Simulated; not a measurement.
# N4S4Sr2C4, PBE: a self-consistent calculation at fixed positions

Program: an electronic-structure code (development build), plane waves with its own PAW datasets. The cell is a slab in vacuum. It was generated, and needn't be a real material.

## Input

Lengths are in Å, energies in eV and positions fractional. Keys for the starting density, mixing and convergence are left out.

```yaml
crystal:
  lattice:
    - [5.874853, 0.0, 0.0]
    - [2.276447, -5.477747, 0.0]
    - [0.0, 0.0, 20.275581]
  atoms:
    - { symbol: "N", position: [0.16404, 0.707743, 0.237171] }
    - { symbol: "N", position: [0.281441, 0.832844, 0.077785] }
    - { symbol: "N", position: [0.86454, 0.263772, 0.283251] }
    - { symbol: "N", position: [0.717062, 0.162002, 0.032908] }
    - { symbol: S, position: [0.378941, 0.214715, 0.187497] }
    - { symbol: S, position: [0.766223, 0.628131, 0.127761] }
    - { symbol: S, position: [0.653389, 0.745588, 0.334817] }
    - { symbol: S, position: [0.243329, 0.33168, 0.384313] }
    - { symbol: Sr, position: [0.922718, 0.100882, 0.157529] }
    - { symbol: Sr, position: [0.123323, 0.886364, 0.360455] }
    - { symbol: C, position: [0.251564, 0.480818, 0.218248] }
    - { symbol: C, position: [0.49967, 0.750951, 0.094979] }
    - { symbol: C, position: [0.771037, 0.457863, 0.297715] }
    - { symbol: C, position: [0.5189, 0.231497, 0.013354] }
kpoints:
  mp_grid: { grid: [4, 4, 1], shift: [0.5, 0.0, 0.0] }
magnetization:
  spin_polarized: false
scf:
  occupations: { method: fermi_dirac }
  lower_state_search: "off"
hamiltonian:
  pseudopotentials: { kind: paw }
  xc: pbe
basis:
  ecutwfc: 420
```

## Result

- Free energy: -13235.3744 eV per cell, -945.3839 eV per atom (its zero depends on the PAW datasets)
- Energy extrapolated to zero smearing: -13235.1615 eV per cell
- Valence electrons: 80
- k-points at the start of the run: 8
- Spin: not polarised

Electrons near each atom are the smooth valence density's integral over a sphere (radii in Å: N 1.02, S 1.32, Sr 1.40, C 1.06). The spheres may overlap, only waves up to 11 Å⁻¹ are summed, and the values aren't ionic charges.

| Atom | Electrons |
|---|---|
| N 1 | 5.04 |
| N 2 | 5.10 |
| N 3 | 5.50 |
| N 4 | 5.31 |
| S 5 | 5.74 |
| S 6 | 5.71 |
| S 7 | 5.47 |
| S 8 | 5.02 |
| Sr 9 | 7.99 |
| Sr 10 | 7.97 |
| C 11 | 4.47 |
| C 12 | 4.68 |
| C 13 | 4.94 |
| C 14 | 4.46 |

Long-wave Fourier components of the smooth valence density, as the integral over the cell of the density times exp(-iG·r), in electrons:

| h k l | d, Å | Re | Im |
|---|---|---|---|
| 0 0 1 | 20.276 | 13.6 | -57.6 |
| 0 0 2 | 10.138 | -14.9 | -6.59 |
| 0 0 3 | 6.758 | 8.29 | -9.32 |
| 0 1 0 | 5.478 | 3.80 | -1.62 |
| 1 0 0 | 5.425 | 3.72 | -1.46 |
| 0 1 1 | 5.288 | 5.68 | -3.57 |
| 0 1 -1 | 5.288 | 3.81 | -3.50 |
| 1 0 1 | 5.241 | -9.92 | -0.51 |
| 1 0 -1 | 5.241 | -5.14 | 14.1 |
| 0 0 4 | 5.069 | -10.1 | -8.53 |
| 1 1 0 | 4.910 | 11.7 | -2.06 |
| 0 1 2 | 4.819 | 5.02 | -4.71 |
| 0 1 -2 | 4.819 | 7.65 | 1.83 |
| 1 0 2 | 4.783 | -5.93 | 6.65 |

This state isn't known to be the ground state.
